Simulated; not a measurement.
# Ba6N4Ge3, a composed functional: a self-consistent calculation at fixed positions

Program: an electronic-structure code (development build), plane waves with its own PAW datasets. The cell is a crystal's, with a point defect. It was generated, and needn't be a real material.

## Input

Lengths are in Å, energies in eV and positions fractional. Keys for the starting density, mixing and convergence are left out.

```yaml
crystal:
  lattice:
    - [9.751504, -0.078264, -0.012801]
    - [-0.032923, 4.111095, -0.044006]
    - [-4.117288, -0.068075, 9.311306]
  atoms:
    - { symbol: Ba, position: [0.052266, 0.272414, 0.183829] }
    - { symbol: Ba, position: [0.969372, 0.761243, 0.817477] }
    - { symbol: "N", position: [0.069038, 0.260221, 0.687549] }
    - { symbol: "N", position: [0.937646, 0.735366, 0.324404] }
    - { symbol: "N", position: [0.175945, 0.26248, 0.994023] }
    - { symbol: "N", position: [0.81236, 0.741531, 0.993155] }
    - { symbol: Ge, position: [0.250534, 0.228964, 0.843942] }
    - { symbol: Ge, position: [0.432161, 0.284554, 0.461146] }
    - { symbol: Ge, position: [0.576711, 0.739658, 0.556063] }
    - { symbol: Ba, position: [0.611243, 0.222617, 0.849815] }
    - { symbol: Ba, position: [0.375278, 0.756667, 0.134452] }
    - { symbol: Ba, position: [0.812223, 0.238561, 0.444752] }
    - { symbol: Ba, position: [0.181678, 0.752124, 0.5485] }
kpoints:
  mp_grid: { grid: [2, 5, 2], shift: [0.5, 0.0, 0.0] }
magnetization:
  spin_polarized: false
scf:
  occupations: { method: fermi_dirac, width: 0.0176 }
  lower_state_search: "off"
hamiltonian:
  pseudopotentials: { kind: paw }
  xc: { exchange: { pbe: 0.42, rpw86: 0.58 }, correlation: lda }
basis:
  ecutwfc: 420
```

## Result

- Free energy: -50901.2455 eV per cell, -3915.4804 eV per atom (its zero depends on the PAW datasets)
- Energy extrapolated to zero smearing: -50901.2379 eV per cell
- Valence electrons: 122
- k-points at the start of the run: 10
- Spin: not polarised

Electrons near each atom are the smooth valence density's integral over a sphere (radii in Å: Ba 1.40, N 1.02, Ge 1.40). The spheres may overlap, only waves up to 11 Å⁻¹ are summed, and the values aren't ionic charges.

| Atom | Electrons |
|---|---|
| Ba 1 | 7.40 |
| Ba 2 | 7.45 |
| N 3 | 4.85 |
| N 4 | 4.56 |
| N 5 | 4.80 |
| N 6 | 4.50 |
| Ge 7 | 13.48 |
| Ge 8 | 13.06 |
| Ge 9 | 13.04 |
| Ba 10 | 7.39 |
| Ba 11 | 7.39 |
| Ba 12 | 7.39 |
| Ba 13 | 7.45 |

Long-wave Fourier components of the smooth valence density, as its integral over the cell times exp(-iG·r), in electrons:

| h k l | d, Å | Re | Im |
|---|---|---|---|
| 0 0 1 | 9.304 | -10.9 | 13.2 |
| 1 0 0 | 8.912 | 0.02 | -14.1 |
| 1 0 -1 | 8.347 | 12.4 | -7.21 |
| 1 0 1 | 5.429 | 19.5 | -9.62 |
| 1 0 -2 | 5.050 | -17.8 | 2.05 |
| 2 0 -1 | 4.860 | -34.9 | 8.28 |
| 0 0 2 | 4.652 | 17.2 | 10.3 |
| 2 0 0 | 4.456 | 6.06 | -2.67 |
| 2 0 -2 | 4.173 | 7.16 | 11.8 |
| 0 1 0 | 4.110 | -1.70 | -10.7 |
| 0 1 -1 | 3.790 | -1.81 | -8.76 |
| 1 -1 0 | 3.766 | 19.5 | -0.31 |
| 0 1 1 | 3.730 | 8.90 | -2.78 |
| 1 1 0 | 3.699 | -17.5 | 0.69 |

This state isn't known to be the ground state.
